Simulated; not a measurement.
# Cu8Ba2S6, a composed functional +U: a self-consistent calculation at fixed positions

Program: an electronic-structure code (development build), plane waves with its own PAW datasets. The cell is a crystal's, with a point defect. It was generated, and needn't be a real material.

## Input

Lengths are in Å, energies in eV and positions fractional. Keys for the starting density, mixing and convergence are left out.

```yaml
crystal:
  lattice:
    - [4.049006, -0.070702, -0.031891]
    - [2.145264, -6.997689, 0.015354]
    - [0.081513, 0.046838, -10.106575]
  atoms:
    - { symbol: Cu, position: [0.11315, 0.784441, 0.46787] }
    - { symbol: Cu, position: [0.89258, 0.212853, 0.972478] }
    - { symbol: Cu, position: [0.907463, 0.203874, 0.529471] }
    - { symbol: Cu, position: [0.064238, 0.797436, 0.038158] }
    - { symbol: Ba, position: [0.287038, 0.494114, 0.750294] }
    - { symbol: Ba, position: [0.733745, 0.477953, 0.252212] }
    - { symbol: Cu, position: [0.097741, 0.82112, 0.246789] }
    - { symbol: S, position: [0.906376, 0.148362, 0.754607] }
    - { symbol: S, position: [0.662345, 0.693622, 0.54663] }
    - { symbol: S, position: [0.384927, 0.309073, 0.045257] }
    - { symbol: S, position: [0.343381, 0.310205, 0.444275] }
    - { symbol: S, position: [0.678708, 0.693137, 0.955412] }
    - { symbol: Cu, position: [0.502786, 0.999718, 0.629727] }
    - { symbol: S, position: [0.466519, 0.003117, 0.127845] }
    - { symbol: Cu, position: [0.504095, 0.999878, 0.375793] }
    - { symbol: Cu, position: [0.509184, 0.015942, 0.879273] }
kpoints:
  mp_grid: { grid: [5, 3, 2], shift: [0.5, 0.5, 0.5] }
magnetization:
  spin_polarized: false
scf:
  occupations: { method: cold, width: 0.0149 }
  lower_state_search: "off"
hamiltonian:
  pseudopotentials: { kind: paw }
  xc: { exchange: { pbe: 0.49, rpw86: 0.51 }, correlation: lyp }
  hubbard:
    projectors: all-electron-ortho-atomic
    sites: [{ species: Cu, l: d, u_eff: 6.99 }]
basis:
  ecutwfc: 420
```

## Result

- Free energy: -70529.5539 eV per cell, -4408.0971 eV per atom (its zero depends on the PAW datasets)
- Energy extrapolated to zero smearing: -70529.5539 eV per cell
- Valence electrons: 208
- k-points at the start of the run: 15
- Spin: not polarised

Electrons near each atom are the smooth valence density's integral over a sphere (radii in Å: Cu 1.40, Ba 1.40, S 1.32). The spheres may overlap, only waves up to 11 Å⁻¹ are summed, and the values aren't ionic charges.

| Atom | Electrons |
|---|---|
| Cu 1 | 18.79 |
| Cu 2 | 18.98 |
| Cu 3 | 18.71 |
| Cu 4 | 18.92 |
| Ba 5 | 7.40 |
| Ba 6 | 7.41 |
| Cu 7 | 18.81 |
| S 8 | 5.52 |
| S 9 | 5.49 |
| S 10 | 5.58 |
| S 11 | 5.49 |
| S 12 | 5.53 |
| Cu 13 | 18.60 |
| S 14 | 5.36 |
| Cu 15 | 18.61 |
| Cu 16 | 18.65 |

Eigenvalues of the Hubbard occupation matrices (for one spin):

- Cu 1 3d: 0.98 0.98 0.99 0.99 1.00
- Cu 2 3d: 0.98 0.98 0.99 0.99 0.99
- Cu 3 3d: 0.98 0.98 0.99 0.99 0.99
- Cu 4 3d: 0.97 0.98 0.99 0.99 1.00
- Cu 7 3d: 0.99 0.99 0.99 0.99 0.99
- Cu 13 3d: 0.98 0.99 0.99 0.99 1.00
- Cu 15 3d: 0.98 0.99 0.99 0.99 0.99
- Cu 16 3d: 0.99 0.99 0.99 0.99 0.99

Long-wave Fourier components of the smooth valence density, as its integral over the cell times exp(-iG·r), in electrons:

| h k l | d, Å | Re | Im |
|---|---|---|---|
| 0 0 1 | 10.105 | -8.12 | -5.60 |
| 0 1 0 | 6.959 | 65.1 | 9.04 |
| 0 1 -1 | 5.757 | -36.0 | -5.96 |
| 0 1 1 | 5.706 | 20.3 | 2.02 |
| 0 0 2 | 5.053 | 43.2 | 11.4 |
| 0 1 -2 | 4.107 | 8.39 | -22.1 |
| 0 1 2 | 4.070 | 15.2 | -0.71 |
| 1 1 0 | 3.923 | 8.00 | 11.8 |
| 1 0 0 | 3.850 | 7.38 | -3.14 |
| 1 1 1 | 3.673 | 16.7 | -15.7 |
| 1 1 -1 | 3.641 | -2.46 | 24.8 |
| 1 0 1 | 3.619 | -3.52 | -14.8 |
| 1 0 -1 | 3.576 | 23.1 | 25.7 |
| 0 2 0 | 3.479 | -16.3 | 7.30 |

This state isn't known to be the ground state.
